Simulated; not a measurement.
# MnF4, r2SCAN with spin-orbit coupling: a self-consistent calculation at fixed positions

Program: an electronic-structure code (development build), plane waves with its own PAW datasets. The cell is a known structure type with other elements put in, at an estimated volume. It was generated, and needn't be a real material.

## Input

Lengths are in Å, energies in eV and positions fractional. Keys for the starting density, mixing and convergence are left out.

```yaml
crystal:
  lattice:
    - [0.0, 4.034638, 0.0]
    - [4.034638, 0.0, 0.0]
    - [2.017319, 2.017319, -4.014848]
  atoms:
    - { symbol: Mn, position: [0.0, 0.0, 0.0], spin: 4.5, spin_axis: [0.40959, 0.40959, -0.81516] }
    - { symbol: F, position: [0.5, 0.0, 0.0] }
    - { symbol: F, position: [0.0, 0.5, 0.0] }
    - { symbol: F, position: [0.2277, 0.2277, 0.5446] }
    - { symbol: F, position: [0.7723, 0.7723, 0.4554] }
kpoints:
  mp_grid: { grid: [5, 5, 5], shift: [0.0, 0.0, 0.5] }
magnetization:
  noncollinear: true
  spin_orbit: true
scf:
  occupations: { method: fermi_dirac, width: 0.0264 }
hamiltonian:
  pseudopotentials: { kind: paw_fr }
  xc: r2scan
basis:
  ecutwfc: 500
```

## Result

- Free energy: -7141.6084 eV per cell, -1428.3217 eV per atom (its zero depends on the PAW datasets)
- Energy extrapolated to zero smearing: -7141.6042 eV per cell
- Valence electrons: 43
- k-points at the start of the run: 39
- Spin: spinor wavefunctions
- Total spin moment of the cell: about (1.2, 1.2, -2.4) μB

Electrons near each atom are the smooth valence density's integral over a sphere (radii in Å: Mn 1.40, F 0.96). The spheres may overlap, only waves up to 11 Å⁻¹ are summed, and the values aren't ionic charges. The spin moments are the program's own, under a smooth weight round each atom that overlaps its neighbours', so an atom can show some of a neighbour's spin and they needn't add up to the total.

| Atom | Electrons | Spin moment (x, y, z), μB |
|---|---|---|
| Mn 1 | 14.84 | 1.22, 1.22, -2.43 |
| F 2 | 6.67 | 0.08, 0.08, -0.16 |
| F 3 | 6.67 | 0.08, 0.08, -0.16 |
| F 4 | 6.62 | 0.05, 0.05, -0.10 |
| F 5 | 6.62 | 0.05, 0.05, -0.10 |

Long-wave Fourier components of the smooth valence density, as its integral over the cell times exp(-iG·r), in electrons:

| h k l | d, Å | Re | Im |
|---|---|---|---|
| 0 0 1 | 4.015 | 11.9 | 0.00 |
| 0 1 0 | 3.605 | 12.6 | 0.00 |
| 0 1 1 | 3.605 | 12.6 | 0.00 |
| 1 0 0 | 3.605 | 12.6 | 0.00 |
| 1 0 1 | 3.605 | 12.6 | 0.00 |
| 1 1 1 | 2.853 | 9.68 | 0.00 |
| 1 -1 0 | 2.853 | 9.68 | 0.00 |
| 1 1 0 | 2.326 | -9.45 | 0.00 |
| 1 1 2 | 2.326 | -9.45 | 0.00 |
| 1 -1 1 | 2.326 | -9.45 | 0.00 |
| 1 -1 -1 | 2.326 | -9.45 | 0.00 |
| 0 1 2 | 2.230 | 4.48 | 0.00 |
| 0 1 -1 | 2.230 | 4.48 | 0.00 |
| 1 0 2 | 2.230 | 4.48 | 0.00 |

This state isn't known to be the ground state.
